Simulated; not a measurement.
# Mo12, PBEsol with spin-orbit coupling: a self-consistent calculation at fixed positions

Program: an electronic-structure code (development build), plane waves with its own PAW datasets. The cell is a known structure type with other elements put in, at an estimated volume. It was generated, and needn't be a real material.

## Input

Lengths are in Å, energies in eV and positions fractional. Keys for the starting density, mixing and convergence are left out.

```yaml
crystal:
  lattice:
    - [5.716983, 0.0, 0.0]
    - [0.0, 5.716983, 0.0]
    - [0.0, 0.0, 6.721059]
  atoms:
    - { symbol: Mo, position: [0.175, 0.369, 0.258] }
    - { symbol: Mo, position: [0.131, 0.675, 0.008] }
    - { symbol: Mo, position: [0.825, 0.631, 0.758] }
    - { symbol: Mo, position: [0.869, 0.325, 0.508] }
    - { symbol: Mo, position: [0.675, 0.131, 0.992] }
    - { symbol: Mo, position: [0.631, 0.825, 0.242] }
    - { symbol: Mo, position: [0.325, 0.869, 0.492] }
    - { symbol: Mo, position: [0.369, 0.175, 0.742] }
    - { symbol: Mo, position: [0.09, 0.09, 0.0] }
    - { symbol: Mo, position: [0.41, 0.59, 0.75] }
    - { symbol: Mo, position: [0.91, 0.91, 0.5] }
    - { symbol: Mo, position: [0.59, 0.41, 0.25] }
kpoints:
  mp_grid: { grid: [3, 3, 3], shift: [0.0, 0.0, 0.5] }
magnetization:
  noncollinear: true
  spin_orbit: true
scf:
  occupations: { method: fermi_dirac }
hamiltonian:
  pseudopotentials: { kind: paw_fr }
  xc: pbesol
basis:
  ecutwfc: 420
```

## Result

- Free energy: -58762.8853 eV per cell, -4896.9071 eV per atom (its zero depends on the PAW datasets)
- Energy extrapolated to zero smearing: -58762.6441 eV per cell
- Valence electrons: 168
- k-points at the start of the run: 6
- Spin: spinor wavefunctions, with every site's spin moment under 0.01 μB

Electrons near each atom are the smooth valence density's integral over a sphere (radii in Å: Mo 1.40). The spheres may overlap, only waves up to 11 Å⁻¹ are summed, and the values aren't ionic charges.

| Atom | Electrons |
|---|---|
| Mo 1 | 13.12 |
| Mo 2 | 13.12 |
| Mo 3 | 13.12 |
| Mo 4 | 13.12 |
| Mo 5 | 13.12 |
| Mo 6 | 13.12 |
| Mo 7 | 13.12 |
| Mo 8 | 13.12 |
| Mo 9 | 13.19 |
| Mo 10 | 13.19 |
| Mo 11 | 13.19 |
| Mo 12 | 13.19 |

Long-wave Fourier components of the smooth valence density, as its integral over the cell times exp(-iG·r), in electrons:

| h k l | d, Å | Re | Im |
|---|---|---|---|
| 0 1 1 | 4.355 | -6.21 | -6.21 |
| 0 1 -1 | 4.355 | 6.21 | -6.21 |
| 1 0 1 | 4.355 | 6.21 | -6.21 |
| 1 0 -1 | 4.355 | -6.21 | -6.21 |
| 1 1 0 | 4.043 | 3.81 | 0.00 |
| 1 -1 0 | 4.043 | 3.81 | 0.00 |
| 1 1 1 | 3.464 | 0.00 | 16.7 |
| 1 1 -1 | 3.464 | 0.00 | 16.7 |
| 1 -1 1 | 3.464 | 16.7 | 0.00 |
| 1 -1 -1 | 3.464 | -16.7 | 0.00 |
| 0 1 2 | 2.897 | 32.0 | 0.00 |
| 0 1 -2 | 2.897 | 32.0 | 0.00 |
| 1 0 2 | 2.897 | 32.0 | 0.00 |
| 1 0 -2 | 2.897 | 32.0 | 0.00 |

This state isn't known to be the ground state.
